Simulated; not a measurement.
# Cu2Al2O4, r2SCAN: a self-consistent calculation at fixed positions

Program: an electronic-structure code (development build), plane waves with its own PAW datasets. The cell matches entry 1531583 of the Crystallography Open Database, at 1.007 times its volume per atom.

## Input

Lengths are in Å, energies in eV and positions fractional. Keys for the starting density, mixing and convergence are left out.

```yaml
crystal:
  lattice:
    - [2.82565858, 0.0, 0.0]
    - [-1.41282929, 2.44709651, 0.0]
    - [0.0, 0.0, 11.29932653]
  atoms:
    - { symbol: Cu, position: [0.3333, 0.6667, 0.25] }
    - { symbol: Cu, position: [0.6666, 0.3333, 0.75] }
    - { symbol: Al, position: [0.0, 0.0, 0.0] }
    - { symbol: Al, position: [0.0, 0.0, 0.5] }
    - { symbol: O, position: [0.3333, 0.6667, 0.0843] }
    - { symbol: O, position: [0.6666, 0.3333, 0.5843] }
    - { symbol: O, position: [0.3333, 0.6667, 0.4157] }
    - { symbol: O, position: [0.6667, 0.3334, 0.9157] }
kpoints:
  mp_grid: { grid: [7, 7, 2], shift: [0.0, 0.0, 0.5] }
magnetization:
  spin_polarized: true
scf:
  occupations: { method: gaussian, width: 0.0224 }
hamiltonian:
  pseudopotentials: { kind: paw }
  xc: r2scan
basis:
  ecutwfc: 500
```

## Result

- Free energy: -16625.5096 eV per cell, -2078.1887 eV per atom (its zero depends on the PAW datasets)
- Energy extrapolated to zero smearing: -16625.5096 eV per cell
- Valence electrons: 68
- k-points at the start of the run: 49
- Spin: collinear, with every site's spin moment under 0.01 μB

Electrons near each atom are the smooth valence density's integral over a sphere (radii in Å: Cu 1.40, Al 1.40, O 0.95). The spheres may overlap, only waves up to 11 Å⁻¹ are summed, and the values aren't ionic charges.

| Atom | Electrons |
|---|---|
| Cu 1 | 18.92 |
| Cu 2 | 18.92 |
| Al 3 | 4.12 |
| Al 4 | 4.12 |
| O 5 | 5.92 |
| O 6 | 5.92 |
| O 7 | 5.92 |
| O 8 | 5.92 |

Long-wave Fourier components of the smooth valence density, as its integral over the cell times exp(-iG·r), in electrons:

| h k l | d, Å | Re | Im |
|---|---|---|---|
| 0 0 2 | 5.650 | -20.3 | 0.00 |
| 0 0 4 | 2.825 | 20.1 | 0.00 |
| 0 1 0 | 2.447 | -20.6 | 0.00 |
| 1 0 0 | 2.447 | -20.6 | -0.01 |
| 1 -1 0 | 2.447 | -20.6 | -0.01 |
| 0 1 1 | 2.392 | 29.0 | 0.00 |
| 0 1 -1 | 2.392 | -29.0 | 0.00 |
| 1 0 1 | 2.392 | -29.0 | -0.01 |
| 1 0 -1 | 2.392 | 29.0 | 0.01 |
| 1 -1 1 | 2.392 | 29.0 | 0.01 |
| 1 -1 -1 | 2.392 | -29.0 | -0.01 |
| 0 1 2 | 2.245 | 8.92 | 0.00 |
| 0 1 -2 | 2.245 | 8.92 | 0.00 |
| 1 0 2 | 2.245 | 8.93 | 0.01 |

This state isn't known to be the ground state.
